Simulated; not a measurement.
# HoNiSb, a composed functional: a self-consistent calculation at fixed positions

Program: an electronic-structure code (development build), plane waves with its own PAW datasets. The cell is a known structure type with other elements put in, then strained and with its atoms displaced. It was generated, and needn't be a real material.

## Input

Lengths are in Å, energies in eV and positions fractional. Keys for the starting density, mixing and convergence are left out.

```yaml
crystal:
  lattice:
    - [-0.077793, 3.008102, 3.225692]
    - [3.176429, -0.060124, 3.208023]
    - [3.172998, 2.987002, -0.056693]
  atoms:
    - { symbol: Ho, position: [0.503567, 0.470472, 0.502148] }
    - { symbol: Ni, position: [0.259332, 0.289106, 0.19422] }
    - { symbol: Sb, position: [0.994628, 0.964214, 0.00108] }
kpoints:
  mp_grid: { grid: [5, 5, 5], shift: [0.5, 0.0, 0.0] }
magnetization:
  spin_polarized: false
scf:
  occupations: { method: gaussian, width: 0.054 }
  lower_state_search: "off"
hamiltonian:
  pseudopotentials: { kind: paw }
  xc: { exchange: { b88: 0.11, slater: 0.89 }, correlation: lyp }
basis:
  ecutwfc: 420
```

## Result

- Free energy: -23102.2223 eV per cell, -7700.7408 eV per atom (its zero depends on the PAW datasets)
- Energy extrapolated to zero smearing: -23102.1847 eV per cell
- Valence electrons: 54
- k-points at the start of the run: 63
- Spin: not polarised

Electrons near each atom are the smooth valence density's integral over a sphere (radii in Å: Ho 1.40, Ni 1.38, Sb 1.40). The spheres may overlap, only waves up to 11 Å⁻¹ are summed, and the values aren't ionic charges.

| Atom | Electrons |
|---|---|
| Ho 1 | 19.14 |
| Ni 2 | 17.81 |
| Sb 3 | 13.29 |

Long-wave Fourier components of the smooth valence density, as its integral over the cell times exp(-iG·r), in electrons:

| h k l | d, Å | Re | Im |
|---|---|---|---|
| 1 0 0 | 3.689 | -5.89 | -14.2 |
| 0 1 0 | 3.667 | -8.65 | -14.9 |
| 0 0 1 | 3.655 | 0.12 | -13.8 |
| 1 1 1 | 3.571 | -5.79 | 15.0 |
| 1 1 0 | 3.244 | 9.77 | 9.00 |
| 0 1 1 | 3.212 | 9.15 | 3.00 |
| 1 0 1 | 3.027 | 9.43 | -4.19 |
| 1 0 -1 | 2.310 | 28.5 | -4.48 |
| 1 2 1 | 2.256 | 27.3 | 4.30 |
| 1 -1 0 | 2.232 | 28.0 | -1.31 |
| 0 1 -1 | 2.228 | 26.2 | -2.81 |
| 2 1 1 | 2.199 | 27.8 | 3.00 |
| 1 1 2 | 2.175 | 26.7 | 7.26 |
| 1 1 -1 | 1.956 | -9.79 | -8.17 |

This state isn't known to be the ground state.
